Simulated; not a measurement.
# Ba7Ge7, PBEsol: a self-consistent calculation at fixed positions

Program: an electronic-structure code (development build), plane waves with its own PAW datasets. The cell is a slab in vacuum. It was generated, and needn't be a real material.

## Input

Lengths are in Å, energies in eV and positions fractional. Keys for the starting density, mixing and convergence are left out.

```yaml
crystal:
  lattice:
    - [4.564021, 0.0, 0.0]
    - [2.253527, 3.926015, 0.0]
    - [0.0, 0.0, 41.05998472]
  atoms:
    - { symbol: Ba, position: [0.109694, 0.105323, 0.2070142] }
    - { symbol: Ba, position: [0.488968, 0.379132, 0.3046089] }
    - { symbol: Ba, position: [0.825207, 0.74573, 0.39386003] }
    - { symbol: Ba, position: [0.154725, 0.11847, 0.48066456] }
    - { symbol: Ba, position: [0.518106, 0.425771, 0.57113335] }
    - { symbol: Ba, position: [0.882491, 0.789076, 0.66625988] }
    - { symbol: Ba, position: [0.156513, 0.189965, 0.75722775] }
    - { symbol: Ge, position: [0.802682, 0.683071, 0.25901193] }
    - { symbol: Ge, position: [0.136147, 0.081795, 0.34338768] }
    - { symbol: Ge, position: [0.402368, 0.4107, 0.43052242] }
    - { symbol: Ge, position: [0.795618, 0.764836, 0.51958874] }
    - { symbol: Ge, position: [0.13911, 0.152082, 0.61036711] }
    - { symbol: Ge, position: [0.522224, 0.42923, 0.70797963] }
    - { symbol: Ge, position: [0.888453, 0.735253, 0.7929858] }
kpoints:
  mp_grid: { grid: [5, 5, 1], shift: [0.0, 0.0, 0.0] }
magnetization:
  spin_polarized: false
scf:
  occupations: { method: fermi_dirac, width: 0.0233 }
  lower_state_search: "off"
hamiltonian:
  pseudopotentials: { kind: paw }
  xc: pbesol
efield:
  axis: 3
  dipole_correction: true
basis:
  ecutwfc: 420
```

## Result

- Free energy: -70808.9421 eV per cell, -5057.7816 eV per atom (its zero depends on the PAW datasets)
- Energy extrapolated to zero smearing: -70808.9164 eV per cell
- Valence electrons: 168
- k-points at the start of the run: 13
- Spin: not polarised

Electrons near each atom are the smooth valence density's integral over a sphere (radii in Å: Ba 1.40, Ge 1.40). The spheres may overlap, only waves up to 11 Å⁻¹ are summed, and the values aren't ionic charges.

| Atom | Electrons |
|---|---|
| Ba 1 | 7.35 |
| Ba 2 | 7.47 |
| Ba 3 | 7.46 |
| Ba 4 | 7.47 |
| Ba 5 | 7.45 |
| Ba 6 | 7.42 |
| Ba 7 | 7.53 |
| Ge 8 | 12.71 |
| Ge 9 | 12.76 |
| Ge 10 | 12.84 |
| Ge 11 | 12.77 |
| Ge 12 | 12.73 |
| Ge 13 | 12.76 |
| Ge 14 | 12.65 |

Long-wave Fourier components of the smooth valence density, as its integral over the cell times exp(-iG·r), in electrons:

| h k l | d, Å | Re | Im |
|---|---|---|---|
| 0 0 1 | 41.060 | -77.6 | 2.63 |
| 0 0 2 | 20.530 | -30.7 | 5.99 |
| 0 0 3 | 13.687 | 8.44 | -5.07 |
| 0 0 4 | 10.265 | 22.0 | -6.09 |
| 0 0 5 | 8.212 | 7.05 | 2.57 |
| 0 0 6 | 6.843 | -9.97 | 5.31 |
| 0 0 7 | 5.866 | -7.85 | 1.49 |
| 0 0 8 | 5.133 | -2.90 | -1.17 |
| 0 0 9 | 4.562 | 2.32 | -7.67 |
| 0 0 10 | 4.106 | 17.0 | -11.9 |
| 1 0 0 | 3.958 | 15.1 | 2.97 |
| 1 0 1 | 3.940 | -2.12 | 4.51 |
| 1 0 -1 | 3.940 | 4.80 | 5.00 |
| 1 1 0 | 3.933 | -16.4 | 0.85 |

This state isn't known to be the ground state.
